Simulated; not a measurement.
# O12Ba4Y2Ru2, a composed functional: a self-consistent calculation at fixed positions

Program: an electronic-structure code (development build), plane waves with its own PAW datasets. The cell is a slab in vacuum. It was generated, and needn't be a real material.

## Input

Lengths are in Å, energies in eV and positions fractional. Keys for the starting density, mixing and convergence are left out.

```yaml
crystal:
  lattice:
    - [5.822488, 0.0, 0.0]
    - [-0.026366, -8.250218, 0.0]
    - [0.0, 0.0, 14.789915]
  atoms:
    - { symbol: O, position: [0.899182, 0.62178, 0.136039] }
    - { symbol: O, position: [0.424481, 0.112819, 0.343436] }
    - { symbol: O, position: [0.391213, 0.124949, 0.151705] }
    - { symbol: O, position: [0.888505, 0.61102, 0.347125] }
    - { symbol: O, position: [0.8604, 0.108961, 0.152921] }
    - { symbol: O, position: [0.363312, 0.617027, 0.345871] }
    - { symbol: O, position: [0.357317, 0.607306, 0.140231] }
    - { symbol: O, position: [0.858645, 0.116106, 0.340308] }
    - { symbol: O, position: [0.103703, 0.382688, 0.051901] }
    - { symbol: O, position: [0.62551, 0.888231, 0.245224] }
    - { symbol: O, position: [0.118734, 0.855167, 0.047039] }
    - { symbol: O, position: [0.620299, 0.35384, 0.245574] }
    - { symbol: Ba, position: [0.624578, 0.353058, 0.03961] }
    - { symbol: Ba, position: [0.124837, 0.861814, 0.247278] }
    - { symbol: Ba, position: [0.630992, 0.879094, 0.04348] }
    - { symbol: Ba, position: [0.12341, 0.385804, 0.250218] }
    - { symbol: "Y", position: [0.119691, 0.127279, 0.049495] }
    - { symbol: "Y", position: [0.623935, 0.608926, 0.252774] }
    - { symbol: Ru, position: [0.109352, 0.616329, 0.041685] }
    - { symbol: Ru, position: [0.607216, 0.11144, 0.240297] }
kpoints:
  mp_grid: { grid: [3, 2, 1], shift: [0.0, 0.0, 0.0] }
magnetization:
  spin_polarized: false
scf:
  occupations: { method: fermi_dirac, width: 0.0807 }
  lower_state_search: "off"
hamiltonian:
  pseudopotentials: { kind: paw }
  xc: { exchange: slater, correlation: pbe }
basis:
  ecutwfc: 420
```

## Result

- Free energy: -48253.4725 eV per cell, -2412.6736 eV per atom (its zero depends on the PAW datasets)
- Energy extrapolated to zero smearing: -48253.2356 eV per cell
- Valence electrons: 166
- k-points at the start of the run: 4
- Spin: not polarised

Electrons near each atom are the smooth valence density's integral over a sphere (radii in Å: O 0.95, Ba 1.40, Y 1.40, Ru 1.40). The spheres may overlap, only waves up to 11 Å⁻¹ are summed, and the values aren't ionic charges.

| Atom | Electrons |
|---|---|
| O 1 | 5.58 |
| O 2 | 5.43 |
| O 3 | 5.69 |
| O 4 | 5.41 |
| O 5 | 5.61 |
| O 6 | 5.43 |
| O 7 | 5.50 |
| O 8 | 5.35 |
| O 9 | 5.63 |
| O 10 | 5.61 |
| O 11 | 5.57 |
| O 12 | 5.58 |
| Ba 13 | 7.34 |
| Ba 14 | 7.33 |
| Ba 15 | 7.34 |
| Ba 16 | 7.35 |
| Y 17 | 9.26 |
| Y 18 | 9.49 |
| Ru 19 | 15.63 |
| Ru 20 | 16.28 |

Long-wave Fourier components of the smooth valence density, as its integral over the cell times exp(-iG·r), in electrons:

| h k l | d, Å | Re | Im |
|---|---|---|---|
| 0 0 1 | 14.790 | 56.7 | -112 |
| 0 1 0 | 8.250 | -0.60 | -0.60 |
| 0 0 2 | 7.395 | -22.2 | -31.0 |
| 0 1 1 | 7.205 | -6.89 | -0.86 |
| 0 1 -1 | 7.205 | 0.07 | 5.77 |
| 1 0 0 | 5.822 | 0.65 | 1.57 |
| 0 1 2 | 5.507 | -9.28 | 7.79 |
| 0 1 -2 | 5.507 | -9.00 | 7.75 |
| 1 0 1 | 5.418 | 24.5 | -0.96 |
| 1 0 -1 | 5.418 | 5.53 | -21.7 |
| 0 0 3 | 4.930 | 27.5 | -2.65 |
| 1 -1 0 | 4.764 | -18.8 | -0.64 |
| 1 1 0 | 4.750 | -3.55 | 19.5 |
| 1 0 2 | 4.575 | 20.1 | -30.1 |

This state isn't known to be the ground state.
